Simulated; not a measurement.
# Cu2Ru2Se4, r2SCAN +U: a self-consistent calculation at fixed positions

Program: an electronic-structure code (development build), plane waves with its own PAW datasets. The cell is a known structure type with other elements put in, at an estimated volume. It was generated, and needn't be a real material.

## Input

Lengths are in Å, energies in eV and positions fractional. Keys for the starting density, mixing and convergence are left out.

```yaml
crystal:
  lattice:
    - [5.545999, 0.0, 0.0]
    - [0.0, 5.545999, 0.0]
    - [0.0, 0.0, 5.466019]
  atoms:
    - { symbol: Cu, position: [0.0, 0.0, 0.0] }
    - { symbol: Cu, position: [0.5, 0.5, 0.0] }
    - { symbol: Ru, position: [0.5, 0.0, 0.5] }
    - { symbol: Ru, position: [0.0, 0.5, 0.5] }
    - { symbol: Se, position: [0.25, 0.25, 0.19] }
    - { symbol: Se, position: [0.25, 0.75, 0.81] }
    - { symbol: Se, position: [0.75, 0.75, 0.19] }
    - { symbol: Se, position: [0.75, 0.25, 0.81] }
kpoints:
  mp_grid: { grid: [3, 3, 4], shift: [0.0, 0.0, 0.0] }
magnetization:
  spin_polarized: false
scf:
  occupations: { method: fermi_dirac }
  lower_state_search: "off"
hamiltonian:
  pseudopotentials: { kind: paw }
  xc: r2scan
  hubbard:
    projectors: all-electron-ortho-atomic
    sites: [{ species: Cu, l: d, u_eff: 5.91 }]
basis:
  ecutwfc: 500
```

## Result

- Free energy: -46952.8252 eV per cell, -5869.1032 eV per atom (its zero depends on the PAW datasets)
- Energy extrapolated to zero smearing: -46952.7214 eV per cell
- Valence electrons: 134
- k-points at the start of the run: 9
- Spin: not polarised

Electrons near each atom are the smooth valence density's integral over a sphere (radii in Å: Cu 1.40, Ru 1.40, Se 1.40). The spheres may overlap, only waves up to 11 Å⁻¹ are summed, and the values aren't ionic charges.

| Atom | Electrons |
|---|---|
| Cu 1 | 19.33 |
| Cu 2 | 19.33 |
| Ru 3 | 14.80 |
| Ru 4 | 14.80 |
| Se 5 | 15.25 |
| Se 6 | 15.25 |
| Se 7 | 15.25 |
| Se 8 | 15.25 |

Eigenvalues of the Hubbard occupation matrices (for one spin):

- Cu 1 3d: 0.95 0.98 0.98 0.98 0.99
- Cu 2 3d: 0.95 0.98 0.98 0.98 0.99

Long-wave Fourier components of the smooth valence density, as its integral over the cell times exp(-iG·r), in electrons:

| h k l | d, Å | Re | Im |
|---|---|---|---|
| 0 0 1 | 5.466 | 28.3 | 0.00 |
| 1 1 0 | 3.922 | 8.96 | 0.00 |
| 1 -1 0 | 3.922 | 8.96 | 0.00 |
| 1 1 1 | 3.186 | 50.2 | 42.0 |
| 1 1 -1 | 3.186 | 50.2 | -42.0 |
| 1 -1 1 | 3.186 | 50.2 | -42.0 |
| 1 -1 -1 | 3.186 | 50.2 | 42.0 |
| 0 2 0 | 2.773 | 4.92 | 0.00 |
| 2 0 0 | 2.773 | 4.92 | 0.00 |
| 0 0 2 | 2.733 | 15.9 | 0.00 |
| 0 2 1 | 2.473 | -3.20 | 0.00 |
| 0 2 -1 | 2.473 | -3.20 | 0.00 |
| 2 0 1 | 2.473 | -3.20 | 0.00 |
| 2 0 -1 | 2.473 | -3.20 | 0.00 |

This state isn't known to be the ground state.
